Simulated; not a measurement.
# Cl4Se4Nb2S, LDA with spin-orbit coupling: a self-consistent calculation at fixed positions

Program: an electronic-structure code (development build), plane waves with its own PAW datasets. The cell is a crystal's, with a point defect. It was generated, and needn't be a real material.

## Input

Lengths are in Å, energies in eV and positions fractional. Keys for the starting density, mixing and convergence are left out.

```yaml
crystal:
  lattice:
    - [6.615754, 0.04054, 0.009816]
    - [-3.266873, 5.872972, -0.045917]
    - [-2.732608, 1.778755, 6.77423]
  atoms:
    - { symbol: Cl, position: [0.574865, 0.345839, 0.213309] }
    - { symbol: Cl, position: [0.435991, 0.650325, 0.786619] }
    - { symbol: Se, position: [0.919337, 0.106866, 0.671435] }
    - { symbol: Se, position: [0.085283, 0.888915, 0.333617] }
    - { symbol: Cl, position: [0.160596, 0.525809, 0.220091] }
    - { symbol: Cl, position: [0.839424, 0.491769, 0.776131] }
    - { symbol: Se, position: [0.270184, 0.040534, 0.856385] }
    - { symbol: Se, position: [0.722539, 0.953936, 0.137023] }
    - { symbol: Nb, position: [0.121339, 0.259228, 0.997731] }
    - { symbol: Nb, position: [0.882066, 0.754732, 0.996936] }
    - { symbol: S, position: [0.563757, 0.689429, 0.490851] }
kpoints:
  mp_grid: { grid: [3, 3, 3], shift: [0.5, 0.5, 0.5] }
magnetization:
  noncollinear: true
  spin_orbit: true
scf:
  occupations: { method: fermi_dirac, width: 0.097 }
hamiltonian:
  pseudopotentials: { kind: paw_fr }
  xc: lda
basis:
  ecutwfc: 420
```

## Result

- Free energy: -35472.0539 eV per cell, -3224.7322 eV per atom (its zero depends on the PAW datasets)
- Energy extrapolated to zero smearing: -35471.9636 eV per cell
- Valence electrons: 124
- k-points at the start of the run: 14
- Spin: spinor wavefunctions, with every site's spin moment under 0.01 μB

Electrons near each atom are the smooth valence density's integral over a sphere (radii in Å: Cl 1.28, Se 1.40, Nb 1.40, S 1.32). The spheres may overlap, only waves up to 11 Å⁻¹ are summed, and the values aren't ionic charges.

| Atom | Electrons |
|---|---|
| Cl 1 | 6.12 |
| Cl 2 | 6.13 |
| Se 3 | 14.96 |
| Se 4 | 14.88 |
| Cl 5 | 6.14 |
| Cl 6 | 6.15 |
| Se 7 | 14.96 |
| Se 8 | 14.93 |
| Nb 9 | 11.11 |
| Nb 10 | 11.19 |
| S 11 | 4.93 |

Long-wave Fourier components of the smooth valence density, as its integral over the cell times exp(-iG·r), in electrons:

| h k l | d, Å | Re | Im |
|---|---|---|---|
| 0 0 1 | 6.791 | 26.4 | 0.62 |
| 0 1 0 | 5.707 | 28.9 | 5.64 |
| 1 0 0 | 5.658 | 26.9 | 1.60 |
| 1 -1 -1 | 5.380 | 10.3 | -3.74 |
| 1 -1 0 | 5.183 | 25.1 | 2.81 |
| 0 1 1 | 5.030 | 17.9 | -3.23 |
| 1 0 -1 | 4.913 | -1.27 | -2.35 |
| 1 0 1 | 3.940 | 6.42 | 0.18 |
| 0 1 -1 | 3.915 | -8.34 | -3.96 |
| 1 -1 -2 | 3.645 | -29.0 | 2.91 |
| 1 -1 1 | 3.465 | 2.91 | 0.40 |
| 1 1 0 | 3.397 | 6.63 | -2.79 |
| 0 0 2 | 3.395 | -13.2 | 0.95 |
| 1 -2 -1 | 3.350 | 2.30 | 2.70 |

This state isn't known to be the ground state.
